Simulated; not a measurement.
# Cl, r2SCAN: a self-consistent calculation at fixed positions

Program: an electronic-structure code (development build), plane waves with its own PAW datasets. The system is an isolated atom, molecule or cluster in a periodic box.

## Input

Lengths are in Å, energies in eV and positions fractional. Keys for the starting density, mixing and convergence are left out.

```yaml
crystal:
  lattice:
    - [7.322677, 0.0, 0.0]
    - [0.0, 7.322677, 0.0]
    - [0.0, 0.0, 7.322677]
  atoms:
    - { symbol: Cl, position: [0.5, 0.5, 0.5], spin: 1.0 }
kpoints:
  mp_grid: { grid: [1, 1, 1], shift: [0.0, 0.0, 0.0] }
magnetization:
  spin_polarized: true
scf:
  occupations: { method: gaussian, width: 0.1371 }
hamiltonian:
  pseudopotentials: { kind: paw }
  xc: r2scan
basis:
  ecutwfc: 500
```

## Result

- Free energy: -1082.2154 eV per cell, -1082.2154 eV per atom (its zero depends on the PAW datasets)
- Energy extrapolated to zero smearing: -1082.2154 eV per cell
- Valence electrons: 7
- k-points at the start of the run: 1 (the crystal's symmetry wasn't imposed)
- Spin: collinear
- Total spin moment of the cell: about 1.0 μB

Electrons near each atom are the smooth valence density's integral over a sphere (radii in Å: Cl 1.28). The spheres may overlap, only waves up to 11 Å⁻¹ are summed, and the values aren't ionic charges. The spin moments are the program's own, from other spheres that don't overlap.

| Atom | Electrons | Spin moment, μB |
|---|---|---|
| Cl 1 | 5.83 | 1.00 |

Long-wave Fourier components of the smooth valence density, as its integral over the cell times exp(-iG·r), in electrons:

| h k l | d, Å | Re | Im |
|---|---|---|---|
| 0 0 1 | 7.323 | -6.18 | 0.00 |
| 0 1 0 | 7.323 | -6.18 | 0.00 |
| 1 0 0 | 7.323 | -6.18 | 0.00 |
| 0 1 1 | 5.178 | 5.37 | 0.00 |
| 0 1 -1 | 5.178 | 5.54 | 0.00 |
| 1 0 1 | 5.178 | 5.54 | 0.00 |
| 1 0 -1 | 5.178 | 5.37 | 0.00 |
| 1 1 0 | 5.178 | 5.37 | 0.00 |
| 1 -1 0 | 5.178 | 5.54 | 0.00 |
| 1 1 1 | 4.228 | -4.76 | 0.00 |
| 1 1 -1 | 4.228 | -4.76 | 0.00 |
| 1 -1 1 | 4.228 | -5.06 | 0.00 |
| 1 -1 -1 | 4.228 | -4.76 | 0.00 |
| 0 0 2 | 3.661 | 4.28 | 0.00 |

This state isn't known to be the ground state.
